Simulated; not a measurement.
# PdHg, PBE with spin-orbit coupling: a self-consistent calculation at fixed positions

Program: an electronic-structure code (development build), plane waves with its own PAW datasets. The cell is a known structure type with other elements put in, at an estimated volume. It was generated, and needn't be a real material.

## Input

Lengths are in Å, energies in eV and positions fractional. Keys for the starting density, mixing and convergence are left out.

```yaml
crystal:
  lattice:
    - [3.427804, 0.0, 0.0]
    - [0.0, 3.427804, 0.0]
    - [0.0, 0.0, 3.427804]
  atoms:
    - { symbol: Pd, position: [0.0, 0.0, 0.0], spin: 1, spin_axis: [0.0, 0.0, 1.0] }
    - { symbol: Hg, position: [0.5, 0.5, 0.5] }
kpoints:
  mp_grid: { grid: [5, 5, 5], shift: [0.5, 0.5, 0.5] }
magnetization:
  noncollinear: true
  spin_orbit: true
scf:
  occupations: { method: fermi_dirac }
hamiltonian:
  pseudopotentials: { kind: paw_fr }
  xc: pbe
basis:
  ecutwfc: 420
```

## Result

- Free energy: -20829.2331 eV per cell, -10414.6165 eV per atom (its zero depends on the PAW datasets)
- Energy extrapolated to zero smearing: -20829.2147 eV per cell
- Valence electrons: 38
- k-points at the start of the run: 18
- Spin: spinor wavefunctions, with every site's spin moment under 0.01 μB

Electrons near each atom are the smooth valence density's integral over a sphere (radii in Å: Pd 1.40, Hg 1.40). The spheres may overlap, only waves up to 11 Å⁻¹ are summed, and the values aren't ionic charges.

| Atom | Electrons |
|---|---|
| Pd 1 | 17.06 |
| Hg 2 | 18.52 |

Long-wave Fourier components of the smooth valence density, as the integral over the cell of the density times exp(-iG·r), in electrons:

| h k l | d, Å | Re | Im |
|---|---|---|---|
| 0 0 1 | 3.428 | -0.97 | 0.00 |
| 0 1 0 | 3.428 | -0.97 | 0.00 |
| 1 0 0 | 3.428 | -0.97 | 0.00 |
| 0 1 1 | 2.424 | 19.6 | 0.00 |
| 0 1 -1 | 2.424 | 19.6 | 0.00 |
| 1 0 1 | 2.424 | 19.6 | 0.00 |
| 1 0 -1 | 2.424 | 19.6 | 0.00 |
| 1 1 0 | 2.424 | 19.6 | 0.00 |
| 1 -1 0 | 2.424 | 19.6 | 0.00 |
| 1 1 1 | 1.979 | -0.30 | 0.00 |
| 1 1 -1 | 1.979 | -0.30 | 0.00 |
| 1 -1 1 | 1.979 | -0.30 | 0.00 |
| 1 -1 -1 | 1.979 | -0.30 | 0.00 |
| 0 0 2 | 1.714 | 11.6 | 0.00 |

This state isn't known to be the ground state.
